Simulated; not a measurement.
# InDyAg2, HSE06: a self-consistent calculation at fixed positions

Program: an electronic-structure code (development build), plane waves with its own PAW datasets. The cell is a known structure type with other elements put in, at an estimated volume. It was generated, and needn't be a real material.

## Input

Lengths are in Å, energies in eV and positions fractional. Keys for the starting density, mixing and convergence are left out.

```yaml
crystal:
  lattice:
    - [0.0, 3.438394, 3.438394]
    - [3.438394, 0.0, 3.438394]
    - [3.438394, 3.438394, 0.0]
  atoms:
    - { symbol: In, position: [0.5, 0.5, 0.5] }
    - { symbol: Dy, position: [0.0, 0.0, 0.0] }
    - { symbol: Ag, position: [0.25, 0.25, 0.25] }
    - { symbol: Ag, position: [0.75, 0.75, 0.75] }
kpoints:
  mp_grid: { grid: [3, 3, 3], shift: [0, 0, 0] }
magnetization:
  spin_polarized: false
scf:
  occupations: { method: gaussian, width: 0.1216 }
hamiltonian:
  pseudopotentials: { kind: paw }
  xc: hse06
basis:
  ecutwfc: 420
```

## Result

The hybrid ran on the mesh above. Its free energy and density were then corrected to a 5×5×5 mesh, by adding the change that a PBE run showed between the two meshes.

- Free energy: -31390.7954 eV per cell, -7847.6989 eV per atom (its zero depends on the PAW datasets)
- Valence electrons: 71
- Spin: not polarised

Electrons near each atom are the smooth valence density's integral over a sphere (radii in Å: In 1.40, Dy 1.40, Ag 1.40). The spheres may overlap, only waves up to 11 Å⁻¹ are summed, and the values aren't ionic charges.

| Atom | Electrons |
|---|---|
| In 1 | 11.52 |
| Dy 2 | 18.01 |
| Ag 3 | 18.18 |
| Ag 4 | 18.18 |

Long-wave Fourier components of the smooth valence density, as its integral over the cell times exp(-iG·r), in electrons:

| h k l | d, Å | Re | Im |
|---|---|---|---|
| 0 0 1 | 3.970 | 5.69 | 0.00 |
| 0 1 0 | 3.970 | 5.69 | 0.00 |
| 1 0 0 | 3.970 | 5.69 | 0.00 |
| 1 1 1 | 3.970 | 5.69 | 0.00 |
| 0 1 1 | 3.438 | -5.33 | 0.00 |
| 1 0 1 | 3.438 | -5.33 | 0.00 |
| 1 1 0 | 3.438 | -5.32 | 0.00 |
| 0 1 -1 | 2.431 | 37.9 | 0.00 |
| 1 0 -1 | 2.431 | 37.9 | 0.00 |
| 1 1 2 | 2.431 | 37.9 | 0.00 |
| 1 2 1 | 2.431 | 37.9 | 0.00 |
| 1 -1 0 | 2.431 | 37.9 | 0.00 |
| 2 1 1 | 2.431 | 37.9 | 0.00 |
| 0 1 2 | 2.073 | 4.20 | 0.00 |

This state isn't known to be the ground state.
